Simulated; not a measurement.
# TlBi, a composed functional: a self-consistent calculation at fixed positions

Program: an electronic-structure code (development build), plane waves with its own PAW datasets. The cell is a known structure type with other elements put in, then strained and with its atoms displaced. It was generated, and needn't be a real material.

## Input

Lengths are in Å, energies in eV and positions fractional. Keys for the starting density, mixing and convergence are left out.

```yaml
crystal:
  lattice:
    - [3.93298, 0.000887, 0.000522]
    - [0.000887, 3.915658, -0.006882]
    - [0.000522, -0.006882, 3.913757]
  atoms:
    - { symbol: Tl, position: [0.039713, 0.907156, 0.060173] }
    - { symbol: Bi, position: [0.439033, 0.399307, 0.515729] }
kpoints:
  mp_grid: { grid: [5, 5, 5], shift: [0.5, 0.5, 0.5] }
magnetization:
  spin_polarized: false
scf:
  occupations: { method: fermi_dirac, width: 0.0193 }
  lower_state_search: "off"
hamiltonian:
  pseudopotentials: { kind: paw }
  xc: { exchange: rpw86, correlation: pbe }
basis:
  ecutwfc: 420
```

## Result

- Free energy: -24008.3428 eV per cell, -12004.1714 eV per atom (its zero depends on the PAW datasets)
- Energy extrapolated to zero smearing: -24008.3402 eV per cell
- Valence electrons: 28
- k-points at the start of the run: 63
- Spin: not polarised

Electrons near each atom are the smooth valence density's integral over a sphere (radii in Å: Tl 1.40, Bi 1.40). The spheres may overlap, only waves up to 11 Å⁻¹ are summed, and the values aren't ionic charges.

| Atom | Electrons |
|---|---|
| Tl 1 | 11.30 |
| Bi 2 | 12.79 |

Long-wave Fourier components of the smooth valence density, as its integral over the cell times exp(-iG·r), in electrons:

| h k l | d, Å | Re | Im |
|---|---|---|---|
| 1 0 0 | 3.933 | -0.79 | -5.90 |
| 0 1 0 | 3.916 | -0.77 | -1.10 |
| 0 0 1 | 3.914 | -1.82 | -2.23 |
| 1 1 0 | 2.776 | 9.74 | 8.17 |
| 1 0 1 | 2.775 | 12.0 | -1.68 |
| 1 -1 0 | 2.774 | 11.2 | -6.44 |
| 1 0 -1 | 2.774 | 12.6 | 4.14 |
| 0 1 -1 | 2.773 | 8.94 | 9.95 |
| 0 1 1 | 2.763 | 12.3 | 4.92 |
| 1 1 -1 | 2.267 | 1.20 | -1.76 |
| 1 -1 1 | 2.266 | -3.41 | -2.58 |
| 1 1 1 | 2.261 | 1.43 | -4.48 |
| 1 -1 -1 | 2.260 | -1.09 | -1.26 |
| 2 0 0 | 1.966 | 6.24 | 1.17 |

This state isn't known to be the ground state.
